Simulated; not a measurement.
# Au2Sr2Sb2, a composed functional: a self-consistent calculation at fixed positions

Program: an electronic-structure code (development build), plane waves with its own PAW datasets. The cell is strained, with displaced atoms. It was generated, and needn't be a real material.

## Input

Lengths are in Å, energies in eV and positions fractional. Keys for the starting density, mixing and convergence are left out.

```yaml
crystal:
  lattice:
    - [2.308145, 3.898804, -0.091563]
    - [-2.312293, 3.901199, -0.075195]
    - [-0.030464, -0.179202, 8.600752]
  atoms:
    - { symbol: Au, position: [0.983949, 0.001775, 0.998339] }
    - { symbol: Au, position: [0.019574, 0.005708, 0.495182] }
    - { symbol: Sr, position: [0.335389, 0.321782, 0.242928] }
    - { symbol: Sr, position: [0.672271, 0.677475, 0.742766] }
    - { symbol: Sb, position: [0.32088, 0.329781, 0.747986] }
    - { symbol: Sb, position: [0.660447, 0.677022, 0.262136] }
kpoints:
  mp_grid: { grid: [5, 5, 2], shift: [0.0, 0.5, 0.5] }
magnetization:
  spin_polarized: false
scf:
  occupations: { method: cold, width: 0.0925 }
  lower_state_search: "off"
hamiltonian:
  pseudopotentials: { kind: paw }
  xc: { exchange: r2scan, correlation: pbe }
basis:
  ecutwfc: 500
```

## Result

- Free energy: -46426.7049 eV per cell, -7737.7842 eV per atom (its zero depends on the PAW datasets)
- Energy extrapolated to zero smearing: -46426.7068 eV per cell
- Valence electrons: 88
- k-points at the start of the run: 25
- Spin: not polarised

Electrons near each atom are the smooth valence density's integral over a sphere (radii in Å: Au 1.40, Sr 1.40, Sb 1.40). The spheres may overlap, only waves up to 11 Å⁻¹ are summed, and the values aren't ionic charges.

| Atom | Electrons |
|---|---|
| Au 1 | 17.71 |
| Au 2 | 17.71 |
| Sr 3 | 8.42 |
| Sr 4 | 8.43 |
| Sb 5 | 13.36 |
| Sb 6 | 13.36 |

Long-wave Fourier components of the smooth valence density, as the integral over the cell of the density times exp(-iG·r), in electrons:

| h k l | d, Å | Re | Im |
|---|---|---|---|
| 0 0 1 | 8.595 | -1.24 | -0.31 |
| 0 0 2 | 4.297 | -5.96 | 1.46 |
| 0 1 0 | 3.977 | 13.4 | -0.48 |
| 1 0 0 | 3.972 | 12.1 | -0.78 |
| 1 1 0 | 3.897 | 9.47 | -1.26 |
| 1 0 -1 | 3.644 | -7.56 | 1.05 |
| 0 1 -1 | 3.631 | -7.60 | 0.00 |
| 1 1 -1 | 3.607 | 8.52 | 5.44 |
| 0 1 1 | 3.588 | 8.44 | -1.38 |
| 1 0 1 | 3.568 | 8.53 | 3.04 |
| 1 1 1 | 3.494 | -7.21 | 3.14 |
| 1 0 -2 | 2.958 | 37.2 | -0.54 |
| 1 1 -2 | 2.950 | 36.3 | -1.43 |
| 0 1 -2 | 2.942 | 36.4 | -1.45 |

This state isn't known to be the ground state.
